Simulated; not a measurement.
# Te3Be9Sb2, r2SCAN: a self-consistent calculation at fixed positions

Program: an electronic-structure code (development build), plane waves with its own PAW datasets. The cell is a known structure type with other elements put in, then strained and with its atoms displaced. It was generated, and needn't be a real material.

## Input

Lengths are in Å, energies in eV and positions fractional. Keys for the starting density, mixing and convergence are left out.

```yaml
crystal:
  lattice:
    - [2.920004, 5.323843, -0.104945]
    - [-3.043253, 5.395001, 0.0443]
    - [-0.18272, -0.042867, 7.573193]
  atoms:
    - { symbol: Te, position: [0.327105, 0.342912, 0.318305] }
    - { symbol: Te, position: [0.684653, 0.664668, 0.678859] }
    - { symbol: Be, position: [0.369378, 0.844116, 0.321537] }
    - { symbol: Be, position: [0.809332, 0.347518, 0.331262] }
    - { symbol: Be, position: [0.849238, 0.785164, 0.336398] }
    - { symbol: Be, position: [0.201146, 0.135527, 0.670332] }
    - { symbol: Be, position: [0.149789, 0.645432, 0.66929] }
    - { symbol: Be, position: [0.64169, 0.193708, 0.683915] }
    - { symbol: Be, position: [0.479173, 0.530017, 0.991147] }
    - { symbol: Be, position: [0.003942, 0.467514, 0.014628] }
    - { symbol: Be, position: [0.516556, 0.997643, 0.006017] }
    - { symbol: Te, position: [0.011724, 0.986824, 0.011356] }
    - { symbol: Sb, position: [0.339354, 0.327808, 0.815205] }
    - { symbol: Sb, position: [0.657344, 0.655748, 0.176899] }
kpoints:
  mp_grid: { grid: [4, 4, 3], shift: [0.5, 0.0, 0.5] }
magnetization:
  spin_polarized: false
scf:
  occupations: { method: fermi_dirac }
  lower_state_search: "off"
hamiltonian:
  pseudopotentials: { kind: paw }
  xc: r2scan
basis:
  ecutwfc: 500
```

## Result

- Free energy: -34800.6302 eV per cell, -2485.7593 eV per atom (its zero depends on the PAW datasets)
- Energy extrapolated to zero smearing: -34800.5288 eV per cell
- Valence electrons: 96
- k-points at the start of the run: 24
- Spin: not polarised

Electrons near each atom are the smooth valence density's integral over a sphere (radii in Å: Te 1.40, Be 1.31, Sb 1.40). The spheres may overlap, only waves up to 11 Å⁻¹ are summed, and the values aren't ionic charges.

| Atom | Electrons |
|---|---|
| Te 1 | 14.08 |
| Te 2 | 14.07 |
| Be 3 | 2.04 |
| Be 4 | 1.88 |
| Be 5 | 1.72 |
| Be 6 | 1.68 |
| Be 7 | 1.91 |
| Be 8 | 2.04 |
| Be 9 | 1.99 |
| Be 10 | 1.82 |
| Be 11 | 1.93 |
| Te 12 | 14.07 |
| Sb 13 | 14.18 |
| Sb 14 | 14.27 |

Long-wave Fourier components of the smooth valence density, as its integral over the cell times exp(-iG·r), in electrons:

| h k l | d, Å | Re | Im |
|---|---|---|---|
| 0 0 1 | 7.566 | 13.9 | -0.92 |
| 1 1 0 | 5.358 | -12.5 | -0.01 |
| 0 1 0 | 5.260 | -13.9 | 0.89 |
| 1 0 0 | 5.154 | -12.0 | -0.73 |
| 1 1 -1 | 4.398 | 14.2 | 1.95 |
| 0 1 1 | 4.397 | 12.3 | 1.38 |
| 1 0 -1 | 4.359 | 10.5 | -0.78 |
| 1 1 1 | 4.348 | 10.2 | -3.76 |
| 0 1 -1 | 4.245 | 10.2 | 0.17 |
| 1 0 1 | 4.167 | 8.89 | -1.04 |
| 0 0 2 | 3.783 | -17.2 | -2.59 |
| 0 1 2 | 3.127 | 45.7 | 1.16 |
| 1 0 -2 | 3.123 | -3.21 | 1.43 |
| 1 1 -2 | 3.108 | 45.2 | 0.00 |

This state isn't known to be the ground state.
